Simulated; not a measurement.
# Er2As4Cu2, a composed functional: a self-consistent calculation at fixed positions

Program: an electronic-structure code (development build), plane waves with its own PAW datasets. The cell is strained, with displaced atoms. It was generated, and needn't be a real material.

## Input

Lengths are in Å, energies in eV and positions fractional. Keys for the starting density, mixing and convergence are left out.

```yaml
crystal:
  lattice:
    - [3.612784, -0.086967, 0.022243]
    - [-0.086967, 3.82403, 0.077368]
    - [0.056411, 0.196213, 9.768488]
  atoms:
    - { symbol: Er, position: [0.225889, 0.273502, 0.255161] }
    - { symbol: Er, position: [0.712667, 0.755719, 0.750527] }
    - { symbol: As, position: [0.732311, 0.272227, 0.002978] }
    - { symbol: As, position: [0.26253, 0.741489, 0.995622] }
    - { symbol: As, position: [0.726653, 0.781416, 0.338744] }
    - { symbol: As, position: [0.31532, 0.296562, 0.6626] }
    - { symbol: Cu, position: [0.784537, 0.274544, 0.495414] }
    - { symbol: Cu, position: [0.244232, 0.722896, 0.512394] }
kpoints:
  mp_grid: { grid: [5, 5, 2], shift: [0.5, 0.5, 0.5] }
magnetization:
  spin_polarized: false
scf:
  occupations: { method: methfessel_paxton, width: 0.1366 }
  lower_state_search: "off"
hamiltonian:
  pseudopotentials: { kind: paw }
  xc:
    exchange: { pbe: { weight: 1.0, kappa: 0.714, mu: 0.2793 } }
    correlation: pbesol
basis:
  ecutwfc: 420
```

## Result

- Free energy: -57203.7038 eV per cell, -7150.4630 eV per atom (its zero depends on the PAW datasets)
- Energy extrapolated to zero smearing: -57203.7038 eV per cell
- Valence electrons: 142
- k-points at the start of the run: 25
- Spin: not polarised

Electrons near each atom are the smooth valence density's integral over a sphere (radii in Å: Er 1.40, As 1.40, Cu 1.40). The spheres may overlap, only waves up to 11 Å⁻¹ are summed, and the values aren't ionic charges.

| Atom | Electrons |
|---|---|
| Er 1 | 20.27 |
| Er 2 | 20.32 |
| As 3 | 14.19 |
| As 4 | 14.20 |
| As 5 | 14.52 |
| As 6 | 14.69 |
| Cu 7 | 19.00 |
| Cu 8 | 19.08 |

Long-wave Fourier components of the smooth valence density, as the integral over the cell of the density times exp(-iG·r), in electrons:

| h k l | d, Å | Re | Im |
|---|---|---|---|
| 0 0 1 | 9.762 | -23.9 | 1.11 |
| 0 0 2 | 4.881 | 10.9 | -0.02 |
| 0 1 0 | 3.818 | -10.3 | 0.51 |
| 1 0 0 | 3.610 | -5.67 | 0.17 |
| 0 1 1 | 3.606 | -12.3 | -1.29 |
| 0 1 -1 | 3.508 | 19.1 | 2.34 |
| 1 0 1 | 3.400 | -13.8 | -8.16 |
| 1 0 -1 | 3.371 | 8.00 | 8.80 |
| 0 0 3 | 3.254 | 13.9 | 2.13 |
| 0 1 2 | 3.069 | -19.3 | 4.34 |
| 0 1 -2 | 2.950 | 9.81 | -4.74 |
| 1 0 2 | 2.921 | -12.8 | 2.30 |
| 1 0 -2 | 2.884 | 23.4 | -2.64 |
| 1 -1 0 | 2.687 | -1.87 | 11.3 |

This state isn't known to be the ground state. Spin polarisation was switched off, and a magnetic state may lie much lower.
